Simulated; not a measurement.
# CaGaHSi, r2SCAN with spin-orbit coupling: a self-consistent calculation at fixed positions

Program: an electronic-structure code (development build), plane waves with its own PAW datasets. The cell is a known structure type with other elements put in, then strained and with its atoms displaced. It was generated, and needn't be a real material.

## Input

Lengths are in Å, energies in eV and positions fractional. Keys for the starting density, mixing and convergence are left out.

```yaml
crystal:
  lattice:
    - [1.973286, 3.43928, 0.022032]
    - [-1.982656, 3.444689, -0.005757]
    - [0.033194, 0.011224, 4.806514]
  atoms:
    - { symbol: Ca, position: [0.997476, 0.008323, 0.007478] }
    - { symbol: Ga, position: [0.664353, 0.664489, 0.558691] }
    - { symbol: H, position: [0.661324, 0.667248, 0.901106] }
    - { symbol: Si, position: [0.339707, 0.324163, 0.443918] }
kpoints:
  mp_grid: { grid: [5, 5, 4], shift: [0.0, 0.5, 0.0] }
magnetization:
  noncollinear: true
  spin_orbit: true
scf:
  occupations: { method: fermi_dirac }
hamiltonian:
  pseudopotentials: { kind: paw_fr }
  xc: r2scan
basis:
  ecutwfc: 500
```

## Result

- Free energy: -6265.4694 eV per cell, -1566.3673 eV per atom (its zero depends on the PAW datasets)
- Energy extrapolated to zero smearing: -6265.4690 eV per cell
- Valence electrons: 28
- k-points at the start of the run: 51
- Spin: spinor wavefunctions, with every site's spin moment under 0.01 μB

Electrons near each atom are the smooth valence density's integral over a sphere (radii in Å: Ca 1.40, Ga 1.40, H 0.66, Si 1.40). The spheres may overlap, only waves up to 11 Å⁻¹ are summed, and the values aren't ionic charges.

| Atom | Electrons |
|---|---|
| Ca 1 | 8.43 |
| Ga 2 | 12.52 |
| H 3 | 0.71 |
| Si 4 | 3.54 |

Long-wave Fourier components of the smooth valence density, as its integral over the cell times exp(-iG·r), in electrons:

| h k l | d, Å | Re | Im |
|---|---|---|---|
| 0 0 1 | 4.806 | -4.41 | 3.24 |
| 1 1 0 | 3.442 | 0.32 | -8.12 |
| 0 1 0 | 3.434 | 0.05 | 7.29 |
| 1 0 0 | 3.426 | -0.12 | 7.78 |
| 1 0 1 | 2.809 | 6.27 | -7.66 |
| 0 1 -1 | 2.807 | 12.9 | -4.16 |
| 1 1 1 | 2.805 | 12.7 | 4.03 |
| 1 1 -1 | 2.792 | 5.87 | 7.55 |
| 0 1 1 | 2.781 | 6.10 | -7.97 |
| 1 0 -1 | 2.771 | 12.8 | -3.86 |
| 0 0 2 | 2.403 | 10.9 | -4.97 |
| 1 2 0 | 1.987 | 10.8 | -0.01 |
| 2 1 0 | 1.982 | 10.8 | 0.25 |
| 1 0 2 | 1.981 | 4.41 | 6.40 |

This state isn't known to be the ground state.
